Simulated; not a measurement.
# Ru3B2, PBE: a self-consistent calculation at fixed positions

Program: an electronic-structure code (development build), plane waves with its own PAW datasets. The cell is a crystal's, with a point defect. It was generated, and needn't be a real material.

## Input

Lengths are in Å, energies in eV and positions fractional. Keys for the starting density, mixing and convergence are left out.

```yaml
crystal:
  lattice:
    - [5.54778, 0.160199, -0.063142]
    - [-2.635153, 4.73481, 0.135144]
    - [-0.034662, 0.065652, 2.99091]
  atoms:
    - { symbol: Ru, position: [0.494446, 0.997421, 0.505691] }
    - { symbol: Ru, position: [0.475457, 0.503516, 0.470068] }
    - { symbol: Ru, position: [0.986173, 0.499793, 0.476551] }
    - { symbol: B, position: [0.338379, 0.672684, 0.013144] }
    - { symbol: B, position: [0.66587, 0.333146, 0.971262] }
kpoints:
  mp_grid: { grid: [4, 4, 6], shift: [0.5, 0.5, 0.5] }
magnetization:
  spin_polarized: false
scf:
  occupations: { method: fermi_dirac }
  lower_state_search: "off"
hamiltonian:
  pseudopotentials: { kind: paw }
  xc: pbe
basis:
  ecutwfc: 420
```

## Result

- Free energy: -17944.6992 eV per cell, -3588.9398 eV per atom (its zero depends on the PAW datasets)
- Energy extrapolated to zero smearing: -17944.5541 eV per cell
- Valence electrons: 54
- k-points at the start of the run: 48
- Spin: not polarised

Electrons near each atom are the smooth valence density's integral over a sphere (radii in Å: Ru 1.40, B 1.15). The spheres may overlap, only waves up to 11 Å⁻¹ are summed, and the values aren't ionic charges.

| Atom | Electrons |
|---|---|
| Ru 1 | 15.29 |
| Ru 2 | 15.41 |
| Ru 3 | 15.18 |
| B 4 | 3.30 |
| B 5 | 3.05 |

Long-wave Fourier components of the smooth valence density, as its integral over the cell times exp(-iG·r), in electrons:

| h k l | d, Å | Re | Im |
|---|---|---|---|
| 1 0 0 | 4.926 | -15.1 | -1.29 |
| 0 1 0 | 4.805 | -14.9 | 0.53 |
| 1 -1 0 | 4.683 | -15.0 | 0.93 |
| 0 0 1 | 2.988 | -25.6 | -2.74 |
| 1 1 0 | 2.846 | -6.67 | -0.20 |
| 2 -1 0 | 2.770 | -5.88 | -4.02 |
| 1 -2 0 | 2.706 | -6.22 | -1.02 |
| 0 1 1 | 2.590 | 7.35 | 2.77 |
| 1 -1 -1 | 2.569 | 6.90 | 0.09 |
| 1 0 1 | 2.555 | 6.61 | 0.79 |
| 1 0 -1 | 2.554 | 7.37 | 0.81 |
| 0 1 -1 | 2.488 | 6.53 | -3.14 |
| 1 -1 1 | 2.472 | 7.50 | -1.17 |
| 2 0 0 | 2.463 | 22.0 | 4.35 |

This state isn't known to be the ground state.
